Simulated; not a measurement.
# S2Ir, r2SCAN: a self-consistent calculation at fixed positions

Program: an electronic-structure code (development build), plane waves with its own PAW datasets. The cell is a known structure type with other elements put in, at an estimated volume. It was generated, and needn't be a real material.

## Input

Lengths are in Å, energies in eV and positions fractional. Keys for the starting density, mixing and convergence are left out.

```yaml
crystal:
  lattice:
    - [3.483672, 0.0, 0.0]
    - [-1.741836, 3.016949, 0.0]
    - [0.0, 0.0, 4.701808]
  atoms:
    - { symbol: S, position: [0.3333, 0.6667, 0.255] }
    - { symbol: S, position: [0.6667, 0.3333, 0.745] }
    - { symbol: Ir, position: [0.0, 0.0, 0.0] }
kpoints:
  mp_grid: { grid: [6, 6, 4], shift: [0.0, 0.0, 0.5] }
magnetization:
  spin_polarized: false
scf:
  occupations: { method: fermi_dirac, width: 0.084 }
  lower_state_search: "off"
hamiltonian:
  pseudopotentials: { kind: paw }
  xc: r2scan
basis:
  ecutwfc: 500
```

## Result

- Free energy: -13761.4328 eV per cell, -4587.1443 eV per atom (its zero depends on the PAW datasets)
- Energy extrapolated to zero smearing: -13761.4142 eV per cell
- Valence electrons: 29
- k-points at the start of the run: 42
- Spin: not polarised

Electrons near each atom are the smooth valence density's integral over a sphere (radii in Å: S 1.32, Ir 1.40). The spheres may overlap, only waves up to 11 Å⁻¹ are summed, and the values aren't ionic charges.

| Atom | Electrons |
|---|---|
| S 1 | 5.55 |
| S 2 | 5.55 |
| Ir 3 | 16.40 |

Long-wave Fourier components of the smooth valence density, as the integral over the cell of the density times exp(-iG·r), in electrons:

| h k l | d, Å | Re | Im |
|---|---|---|---|
| 0 0 1 | 4.702 | 13.1 | 0.00 |
| 1 0 0 | 3.017 | 7.42 | 0.00 |
| 0 1 0 | 3.017 | 7.42 | 0.00 |
| 1 -1 0 | 3.017 | 7.41 | 0.00 |
| 1 0 1 | 2.539 | 5.13 | 0.00 |
| 1 0 -1 | 2.539 | 11.4 | 0.00 |
| 0 1 1 | 2.539 | 11.4 | 0.00 |
| 0 1 -1 | 2.539 | 5.13 | 0.00 |
| 1 -1 1 | 2.539 | 11.4 | 0.00 |
| 1 -1 -1 | 2.539 | 5.13 | 0.00 |
| 0 0 2 | 2.351 | 4.53 | 0.00 |
| 1 0 2 | 1.854 | 5.46 | 0.00 |
| 1 0 -2 | 1.854 | 5.37 | 0.00 |
| 0 1 2 | 1.854 | 5.37 | 0.00 |

This state isn't known to be the ground state.
